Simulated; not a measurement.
# Sc2P2O8, PBE: a self-consistent calculation at fixed positions

Program: an electronic-structure code (development build), plane waves with its own PAW datasets. The cell is a slab in vacuum. It was generated, and needn't be a real material.

## Input

Lengths are in Å, energies in eV and positions fractional. Keys for the starting density, mixing and convergence are left out.

```yaml
crystal:
  lattice:
    - [5.552597, 0.0, 0.0]
    - [-0.021421, -9.453829, 0.0]
    - [0.0, 0.0, 15.239521]
  atoms:
    - { symbol: Sc, position: [0.636813, 0.973024, 0.055875] }
    - { symbol: Sc, position: [0.157001, 0.719707, 0.045333] }
    - { symbol: P, position: [0.158216, 0.214713, 0.05844] }
    - { symbol: P, position: [0.672918, 0.451079, 0.046555] }
    - { symbol: O, position: [0.830004, 0.803157, 0.141155] }
    - { symbol: O, position: [0.87772, 0.553609, 0.021433] }
    - { symbol: O, position: [0.379548, 0.125597, 0.03302] }
    - { symbol: O, position: [0.343652, 0.854116, 0.132957] }
    - { symbol: O, position: [0.680139, 0.373387, 0.137005] }
    - { symbol: O, position: [0.189388, 0.302842, 0.13744] }
    - { symbol: O, position: [0.447159, 0.552223, 0.068544] }
    - { symbol: O, position: [0.936704, 0.119538, 0.084818] }
kpoints:
  mp_grid: { grid: [3, 2, 1], shift: [0.5, 0.5, 0.0] }
magnetization:
  spin_polarized: false
scf:
  occupations: { method: cold, width: 0.0141 }
  lower_state_search: "off"
hamiltonian:
  pseudopotentials: { kind: paw }
  xc: pbe
basis:
  ecutwfc: 420
```

## Result

- Free energy: -10318.6055 eV per cell, -859.8838 eV per atom (its zero depends on the PAW datasets)
- Energy extrapolated to zero smearing: -10318.6055 eV per cell
- Valence electrons: 80
- k-points at the start of the run: 3
- Spin: not polarised

Electrons near each atom are the smooth valence density's integral over a sphere (radii in Å: Sc 1.40, P 1.39, O 0.95). The spheres may overlap, only waves up to 11 Å⁻¹ are summed, and the values aren't ionic charges.

| Atom | Electrons |
|---|---|
| Sc 1 | 9.39 |
| Sc 2 | 9.33 |
| P 3 | 8.32 |
| P 4 | 7.68 |
| O 5 | 5.31 |
| O 6 | 5.81 |
| O 7 | 5.85 |
| O 8 | 5.41 |
| O 9 | 5.65 |
| O 10 | 5.78 |
| O 11 | 5.70 |
| O 12 | 5.76 |

Long-wave Fourier components of the smooth valence density, as its integral over the cell times exp(-iG·r), in electrons:

| h k l | d, Å | Re | Im |
|---|---|---|---|
| 0 0 1 | 15.239 | 66.6 | -35.8 |
| 0 1 0 | 9.454 | 1.36 | 1.98 |
| 0 1 1 | 8.034 | 1.17 | 0.48 |
| 0 1 -1 | 8.034 | 0.91 | 3.63 |
| 0 0 2 | 7.620 | 35.4 | -53.1 |
| 0 1 2 | 5.933 | 0.49 | -0.51 |
| 0 1 -2 | 5.933 | -0.24 | 5.18 |
| 1 0 0 | 5.553 | -1.51 | 0.00 |
| 1 0 1 | 5.217 | -1.11 | 0.34 |
| 1 0 -1 | 5.217 | -1.81 | -1.05 |
| 0 0 3 | 5.080 | 5.40 | -47.1 |
| 1 -1 0 | 4.793 | -2.27 | -2.91 |
| 1 1 0 | 4.783 | -2.48 | -0.61 |
| 0 2 0 | 4.727 | -1.28 | -0.10 |

This state isn't known to be the ground state.
